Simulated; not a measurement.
# MgTl, a composed functional: a self-consistent calculation at fixed positions

Program: an electronic-structure code (development build), plane waves with its own PAW datasets. The cell is strained, with displaced atoms. It was generated, and needn't be a real material.

## Input

Lengths are in Å, energies in eV and positions fractional. Keys for the starting density, mixing and convergence are left out.

```yaml
crystal:
  lattice:
    - [3.560538, 0.003956, 0.004561]
    - [0.003956, 3.556012, -0.004664]
    - [0.004561, -0.004664, 3.589436]
  atoms:
    - { symbol: Mg, position: [0.014155, 0.996431, 0.014279] }
    - { symbol: Tl, position: [0.518135, 0.538964, 0.468332] }
kpoints:
  mp_grid: { grid: [5, 5, 5], shift: [0.0, 0.5, 0.5] }
magnetization:
  spin_polarized: false
scf:
  occupations: { method: fermi_dirac }
  lower_state_search: "off"
hamiltonian:
  pseudopotentials: { kind: paw }
  xc: { exchange: b88, correlation: pbe }
basis:
  ecutwfc: 420
```

## Result

- Free energy: -13413.0251 eV per cell, -6706.5125 eV per atom (its zero depends on the PAW datasets)
- Energy extrapolated to zero smearing: -13413.0102 eV per cell
- Valence electrons: 23
- k-points at the start of the run: 63
- Spin: not polarised

Electrons near each atom are the smooth valence density's integral over a sphere (radii in Å: Mg 1.40, Tl 1.40). The spheres may overlap, only waves up to 11 Å⁻¹ are summed, and the values aren't ionic charges.

| Atom | Electrons |
|---|---|
| Mg 1 | 8.86 |
| Tl 2 | 11.41 |

Long-wave Fourier components of the smooth valence density, as its integral over the cell times exp(-iG·r), in electrons:

| h k l | d, Å | Re | Im |
|---|---|---|---|
| 0 0 1 | 3.589 | -0.48 | -2.32 |
| 1 0 0 | 3.561 | -0.58 | 0.26 |
| 0 1 0 | 3.556 | -0.34 | 2.16 |
| 1 0 1 | 2.531 | 11.9 | -0.69 |
| 0 1 -1 | 2.530 | 11.5 | -1.64 |
| 1 0 -1 | 2.525 | 11.8 | -1.69 |
| 0 1 1 | 2.523 | 12.0 | -0.69 |
| 1 1 0 | 2.519 | 11.6 | -2.36 |
| 1 -1 0 | 2.513 | 11.9 | -0.01 |
| 1 -1 1 | 2.062 | 1.98 | -2.47 |
| 1 1 -1 | 2.062 | 2.49 | 2.25 |
| 1 1 1 | 2.062 | 1.86 | -0.28 |
| 1 -1 -1 | 2.055 | 1.90 | 0.14 |
| 0 0 2 | 1.795 | 8.04 | 0.21 |

This state isn't known to be the ground state.
